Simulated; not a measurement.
# Ni2S2, PBE with spin-orbit coupling: a self-consistent calculation at fixed positions

Program: an electronic-structure code (development build), plane waves with its own PAW datasets. The cell is strained, with displaced atoms. It was generated, and needn't be a real material.

## Input

Lengths are in Å, energies in eV and positions fractional. Keys for the starting density, mixing and convergence are left out.

```yaml
crystal:
  lattice:
    - [3.494709, -0.02811, -0.023361]
    - [-1.771698, 3.075145, 0.000288]
    - [-0.036202, -0.020385, 5.449666]
  atoms:
    - { symbol: Ni, position: [0.004461, 0.980413, 0.006016], spin: 2, spin_axis: [-0.00664, -0.00374, 0.99997] }
    - { symbol: Ni, position: [0.005576, 0.002333, 0.517116], spin: -2, spin_axis: [-0.00664, -0.00374, 0.99997] }
    - { symbol: S, position: [0.306516, 0.684775, 0.261787] }
    - { symbol: S, position: [0.697683, 0.362544, 0.761457] }
kpoints:
  mp_grid: { grid: [6, 6, 4], shift: [0.0, 0.5, 0.0] }
magnetization:
  noncollinear: true
  spin_orbit: true
scf:
  occupations: { method: fermi_dirac }
hamiltonian:
  pseudopotentials: { kind: paw_fr }
  xc: pbe
basis:
  ecutwfc: 420
```

## Result

- Free energy: -13485.1154 eV per cell, -3371.2788 eV per atom (its zero depends on the PAW datasets)
- Energy extrapolated to zero smearing: -13485.0711 eV per cell
- Valence electrons: 48
- k-points at the start of the run: 144
- Spin: spinor wavefunctions
- Total spin moment of the cell: about (0.0, 0.0, 0.0) μB

Electrons near each atom are the smooth valence density's integral over a sphere (radii in Å: Ni 1.38, S 1.32). The spheres may overlap, only waves up to 11 Å⁻¹ are summed, and the values aren't ionic charges. The spin moments are the program's own, under a smooth weight round each atom that overlaps its neighbours', so an atom can show some of a neighbour's spin and they needn't add up to the total.

| Atom | Electrons | Spin moment (x, y, z), μB |
|---|---|---|
| Ni 1 | 17.63 | 0.01, 0.00, 0.34 |
| Ni 2 | 17.60 | -0.01, 0.00, -0.35 |
| S 3 | 5.36 | 0.00, 0.00, 0.00 |
| S 4 | 5.39 | 0.00, 0.00, 0.00 |

Long-wave Fourier components of the smooth valence density, as its integral over the cell times exp(-iG·r), in electrons:

| h k l | d, Å | Re | Im |
|---|---|---|---|
| 0 0 1 | 5.449 | 0.07 | 1.13 |
| 0 1 0 | 3.061 | 24.5 | 1.93 |
| 1 -1 0 | 3.056 | 23.9 | -2.82 |
| 1 0 0 | 3.014 | 25.4 | -0.84 |
| 0 0 2 | 2.725 | 21.3 | -3.11 |
| 0 1 -1 | 2.677 | -3.59 | 1.14 |
| 1 -1 -1 | 2.674 | -3.18 | -3.26 |
| 0 1 1 | 2.660 | 3.41 | 1.90 |
| 1 -1 1 | 2.656 | 3.04 | -0.56 |
| 1 0 -1 | 2.655 | 3.83 | -0.58 |
| 1 0 1 | 2.620 | -3.57 | 1.29 |
| 0 1 -2 | 2.043 | 21.8 | 4.26 |
| 1 -1 -2 | 2.042 | 22.1 | 1.52 |
| 1 0 -2 | 2.037 | 21.7 | 2.48 |

This state isn't known to be the ground state.
